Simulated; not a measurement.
# La2V2Tl8, r2SCAN: a self-consistent calculation at fixed positions

Program: an electronic-structure code (development build), plane waves with its own PAW datasets. The cell is a known structure type with other elements put in, at an estimated volume. It was generated, and needn't be a real material.

## Input

Lengths are in Å, energies in eV and positions fractional. Keys for the starting density, mixing and convergence are left out.

```yaml
crystal:
  lattice:
    - [0.0, 6.757964, 0.0]
    - [6.757964, 0.0, 0.0]
    - [3.378982, 3.378982, -7.525884]
  atoms:
    - { symbol: La, position: [0.875, 0.625, 0.75] }
    - { symbol: La, position: [0.125, 0.375, 0.25] }
    - { symbol: V, position: [0.375, 0.125, 0.75] }
    - { symbol: V, position: [0.625, 0.875, 0.25] }
    - { symbol: Tl, position: [0.7104, 0.3514, 0.5892] }
    - { symbol: Tl, position: [0.8514, 0.7004, 0.0892] }
    - { symbol: Tl, position: [0.2004, 0.0594, 0.5892] }
    - { symbol: Tl, position: [0.5594, 0.2104, 0.0892] }
    - { symbol: Tl, position: [0.2896, 0.6486, 0.4108] }
    - { symbol: Tl, position: [0.1486, 0.2996, 0.9108] }
    - { symbol: Tl, position: [0.7996, 0.9406, 0.4108] }
    - { symbol: Tl, position: [0.4406, 0.7896, 0.9108] }
kpoints:
  mp_grid: { grid: [3, 3, 3], shift: [0.0, 0.0, 0.0] }
magnetization:
  spin_polarized: false
scf:
  occupations: { method: fermi_dirac }
  lower_state_search: "off"
hamiltonian:
  pseudopotentials: { kind: paw }
  xc: r2scan
basis:
  ecutwfc: 500
```

## Result

- Free energy: -110021.6162 eV per cell, -9168.4680 eV per atom (its zero depends on the PAW datasets)
- Energy extrapolated to zero smearing: -110021.4216 eV per cell
- Valence electrons: 152
- k-points at the start of the run: 6
- Spin: not polarised

Electrons near each atom are the smooth valence density's integral over a sphere (radii in Å: La 1.40, V 1.40, Tl 1.40). The spheres may overlap, only waves up to 11 Å⁻¹ are summed, and the values aren't ionic charges.

| Atom | Electrons |
|---|---|
| La 1 | 8.27 |
| La 2 | 8.27 |
| V 3 | 12.84 |
| V 4 | 12.84 |
| Tl 5 | 11.49 |
| Tl 6 | 11.49 |
| Tl 7 | 11.49 |
| Tl 8 | 11.49 |
| Tl 9 | 11.49 |
| Tl 10 | 11.49 |
| Tl 11 | 11.49 |
| Tl 12 | 11.49 |

Long-wave Fourier components of the smooth valence density, as its integral over the cell times exp(-iG·r), in electrons:

| h k l | d, Å | Re | Im |
|---|---|---|---|
| 0 1 0 | 6.165 | 10.7 | 0.00 |
| 0 1 1 | 6.165 | 10.7 | 0.00 |
| 1 0 0 | 6.165 | -10.7 | 0.00 |
| 1 0 1 | 6.165 | 10.7 | 0.00 |
| 1 1 0 | 4.034 | -31.1 | 0.00 |
| 1 1 2 | 4.034 | 31.1 | 0.00 |
| 1 -1 1 | 4.034 | 31.1 | 0.00 |
| 1 -1 -1 | 4.034 | -31.1 | 0.00 |
| 0 1 2 | 4.028 | -22.7 | 0.00 |
| 0 1 -1 | 4.028 | -22.7 | 0.00 |
| 1 0 2 | 4.028 | 22.7 | 0.00 |
| 1 0 -1 | 4.028 | -22.7 | 0.00 |
| 0 0 2 | 3.763 | -0.45 | 0.00 |
| 0 2 1 | 3.379 | -11.4 | 0.00 |

This state isn't known to be the ground state.
